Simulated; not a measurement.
# NiSiMn, a composed functional: a self-consistent calculation at fixed positions

Program: an electronic-structure code (development build), plane waves with its own PAW datasets. The cell is a known structure type with other elements put in, at an estimated volume. It was generated, and needn't be a real material.

## Input

Lengths are in Å, energies in eV and positions fractional. Keys for the starting density, mixing and convergence are left out.

```yaml
crystal:
  lattice:
    - [0.0, 2.716083, 2.716083]
    - [2.716083, 0.0, 2.716083]
    - [2.716083, 2.716083, 0.0]
  atoms:
    - { symbol: Ni, position: [0.25, 0.25, 0.25] }
    - { symbol: Si, position: [0.5, 0.5, 0.5] }
    - { symbol: Mn, position: [0.0, 0.0, 0.0] }
kpoints:
  mp_grid: { grid: [4, 4, 4], shift: [0, 0, 0] }
magnetization:
  spin_polarized: false
scf:
  occupations: { method: fermi_dirac, width: 0.051 }
hamiltonian:
  pseudopotentials: { kind: paw }
  xc: { exchange: pbesol, correlation: pbesol, exx: { coeff: 0.438 } }
basis:
  ecutwfc: 420
```

## Result

The hybrid ran on the mesh above. Its free energy and density were then corrected to a 6×6×6 mesh, by adding the change that a PBEsol run showed between the two meshes.

- Free energy: -10327.9340 eV per cell, -3442.6447 eV per atom (its zero depends on the PAW datasets)
- Valence electrons: 37
- k-points at the start of the run: 8
- Spin: not polarised

Electrons near each atom are the smooth valence density's integral over a sphere (radii in Å: Ni 1.38, Si 1.40, Mn 1.40). The spheres may overlap, only waves up to 11 Å⁻¹ are summed, and the values aren't ionic charges.

| Atom | Electrons |
|---|---|
| Ni 1 | 18.53 |
| Si 2 | 3.52 |
| Mn 3 | 14.58 |

Long-wave Fourier components of the smooth valence density, as the integral over the cell of the density times exp(-iG·r), in electrons:

| h k l | d, Å | Re | Im |
|---|---|---|---|
| 0 0 1 | 3.136 | 9.45 | -14.0 |
| 0 1 0 | 3.136 | 9.45 | -14.0 |
| 1 0 0 | 3.136 | 9.45 | -14.0 |
| 1 1 1 | 3.136 | 9.45 | 14.0 |
| 0 1 1 | 2.716 | -2.60 | 0.00 |
| 1 0 1 | 2.716 | -2.60 | 0.00 |
| 1 1 0 | 2.716 | -2.60 | 0.00 |
| 0 1 -1 | 1.921 | 17.2 | 0.00 |
| 1 0 -1 | 1.921 | 17.2 | 0.00 |
| 1 1 2 | 1.921 | 17.2 | 0.00 |
| 1 2 1 | 1.921 | 17.2 | 0.00 |
| 1 -1 0 | 1.921 | 17.2 | 0.00 |
| 2 1 1 | 1.921 | 17.2 | 0.00 |
| 0 1 2 | 1.638 | 6.11 | 8.54 |

This state isn't known to be the ground state. Spin polarisation was switched off, and a magnetic state may lie much lower.
